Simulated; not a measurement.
# Pd3YbB, a composed functional: a self-consistent calculation at fixed positions

Program: an electronic-structure code (development build), plane waves with its own PAW datasets. The cell matches entry 1511301 of the Crystallography Open Database, at 0.980 times its volume per atom.

## Input

Lengths are in Å, energies in eV and positions fractional. Keys for the starting density, mixing and convergence are left out.

```yaml
crystal:
  lattice:
    - [4.060395, 0.0, 0.0]
    - [0.0, 4.060395, 0.0]
    - [0.0, 0.0, 4.060395]
  atoms:
    - { symbol: Pd, position: [0.0, 0.5, 0.5] }
    - { symbol: Pd, position: [0.5, 0.0, 0.5] }
    - { symbol: Pd, position: [0.5, 0.5, 0.0] }
    - { symbol: Yb, position: [0.0, 0.0, 0.0] }
    - { symbol: B, position: [0.5, 0.5, 0.5] }
kpoints:
  mp_grid: { grid: [3, 3, 3], shift: [0, 0, 0] }
magnetization:
  spin_polarized: false
scf:
  occupations: { method: fermi_dirac }
hamiltonian:
  pseudopotentials: { kind: paw }
  xc: { exchange: pbe, correlation: pbe, exx: { coeff: 0.184 } }
basis:
  ecutwfc: 420
```

## Result

The hybrid ran on the mesh above. Its free energy and density were then corrected to a 5×5×5 mesh, by adding the change that a PBE run showed between the two meshes.

- Free energy: -34873.0963 eV per cell, -6974.6193 eV per atom (its zero depends on the PAW datasets)
- Valence electrons: 81
- k-points at the start of the run: 4
- Spin: not polarised

Electrons near each atom are the smooth valence density's integral over a sphere (radii in Å: Pd 1.40, Yb 1.40, B 1.15). The spheres may overlap, only waves up to 11 Å⁻¹ are summed, and the values aren't ionic charges.

| Atom | Electrons |
|---|---|
| Pd 1 | 17.82 |
| Pd 2 | 17.82 |
| Pd 3 | 17.82 |
| Yb 4 | 22.41 |
| B 5 | 3.65 |

Long-wave Fourier components of the smooth valence density, as its integral over the cell times exp(-iG·r), in electrons:

| h k l | d, Å | Re | Im |
|---|---|---|---|
| 0 0 1 | 4.060 | 3.18 | 0.00 |
| 0 1 0 | 4.060 | 3.18 | 0.00 |
| 1 0 0 | 4.060 | 3.18 | 0.00 |
| 0 1 1 | 2.871 | 6.10 | 0.00 |
| 0 1 -1 | 2.871 | 6.10 | 0.00 |
| 1 0 1 | 2.871 | 6.10 | 0.00 |
| 1 0 -1 | 2.871 | 6.10 | 0.00 |
| 1 1 0 | 2.871 | 6.10 | 0.00 |
| 1 -1 0 | 2.871 | 6.10 | 0.00 |
| 1 1 1 | 2.344 | 40.5 | 0.00 |
| 1 1 -1 | 2.344 | 40.5 | 0.00 |
| 1 -1 1 | 2.344 | 40.5 | 0.00 |
| 1 -1 -1 | 2.344 | 40.5 | 0.00 |
| 0 0 2 | 2.030 | 35.3 | 0.00 |

This state isn't known to be the ground state.
